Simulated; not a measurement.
# Ca4N2Ni6, PBEsol: a self-consistent calculation at fixed positions

Program: an electronic-structure code (development build), plane waves with its own PAW datasets. The cell is a stack of two films. It was generated, and needn't be a real material.

## Input

Lengths are in Å, energies in eV and positions fractional. Keys for the starting density, mixing and convergence are left out.

```yaml
crystal:
  lattice:
    - [3.935811, 0.029463, -0.016213]
    - [1.942388, -3.377741, -0.009369]
    - [-0.059951, 0.005393, 14.383781]
  atoms:
    - { symbol: Ca, position: [0.590194, 0.538777, 0.101515] }
    - { symbol: Ca, position: [0.243791, 0.213445, 0.446236] }
    - { symbol: Ca, position: [0.922146, 0.871497, 0.237885] }
    - { symbol: Ca, position: [0.562102, 0.545741, 0.585029] }
    - { symbol: "N", position: [0.238668, 0.2169, 0.171444] }
    - { symbol: "N", position: [0.901255, 0.885601, 0.512296] }
    - { symbol: Ni, position: [0.424318, 0.852157, 0.922804], spin: 2.0 }
    - { symbol: Ni, position: [0.923116, 0.857716, 0.924931], spin: 2.0 }
    - { symbol: Ni, position: [0.397662, 0.343906, 0.92601], spin: 2.0 }
    - { symbol: Ni, position: [0.905111, 0.350563, 0.775212], spin: 2.0 }
    - { symbol: Ni, position: [0.231011, 0.68808, 0.77441], spin: 2.0 }
    - { symbol: Ni, position: [0.56754, 0.01795, 0.779066], spin: 2.0 }
kpoints:
  mp_grid: { grid: [5, 5, 2], shift: [0.0, 0.5, 0.5] }
magnetization:
  spin_polarized: true
scf:
  occupations: { method: fermi_dirac, width: 0.0581 }
hamiltonian:
  pseudopotentials: { kind: paw }
  xc: pbesol
basis:
  ecutwfc: 420
```

## Result

- Free energy: -42758.0642 eV per cell, -3563.1720 eV per atom (its zero depends on the PAW datasets)
- Energy extrapolated to zero smearing: -42757.9958 eV per cell
- Valence electrons: 158
- k-points at the start of the run: 25
- Spin: collinear
- Total spin moment of the cell: about 1.6 μB

Electrons near each atom are the smooth valence density's integral over a sphere (radii in Å: Ca 1.40, N 1.02, Ni 1.38). The spheres may overlap, only waves up to 11 Å⁻¹ are summed, and the values aren't ionic charges. The spin moments are the program's own, from other spheres that don't overlap.

| Atom | Electrons | Spin moment, μB |
|---|---|---|
| Ca 1 | 8.60 | 0.00 |
| Ca 2 | 8.58 | -0.02 |
| Ca 3 | 8.59 | -0.02 |
| Ca 4 | 8.55 | 0.00 |
| N 5 | 4.66 | -0.01 |
| N 6 | 4.67 | -0.01 |
| Ni 7 | 19.55 | 0.37 |
| Ni 8 | 19.31 | 0.37 |
| Ni 9 | 19.49 | 0.36 |
| Ni 10 | 18.05 | 0.30 |
| Ni 11 | 18.32 | 0.26 |
| Ni 12 | 18.34 | 0.30 |

Long-wave Fourier components of the smooth valence density, as its integral over the cell times exp(-iG·r), in electrons:

| h k l | d, Å | Re | Im |
|---|---|---|---|
| 0 0 1 | 14.383 | 44.6 | 59.2 |
| 0 0 2 | 7.192 | -11.5 | 41.3 |
| 0 0 3 | 4.795 | -32.5 | 7.99 |
| 0 0 4 | 3.596 | 22.0 | 16.7 |
| 1 0 0 | 3.426 | -12.9 | -8.00 |
| 0 1 0 | 3.392 | 7.35 | 11.3 |
| 1 1 0 | 3.382 | 1.31 | 12.8 |
| 1 0 -1 | 3.338 | -14.7 | 5.16 |
| 1 0 1 | 3.328 | -10.3 | -14.8 |
| 0 1 -1 | 3.302 | 11.8 | 10.4 |
| 0 1 1 | 3.301 | -0.68 | 10.7 |
| 1 1 -1 | 3.298 | 4.30 | 7.16 |
| 1 1 1 | 3.287 | -1.12 | 13.4 |
| 1 0 -2 | 3.102 | -25.7 | -4.03 |

This state isn't known to be the ground state.
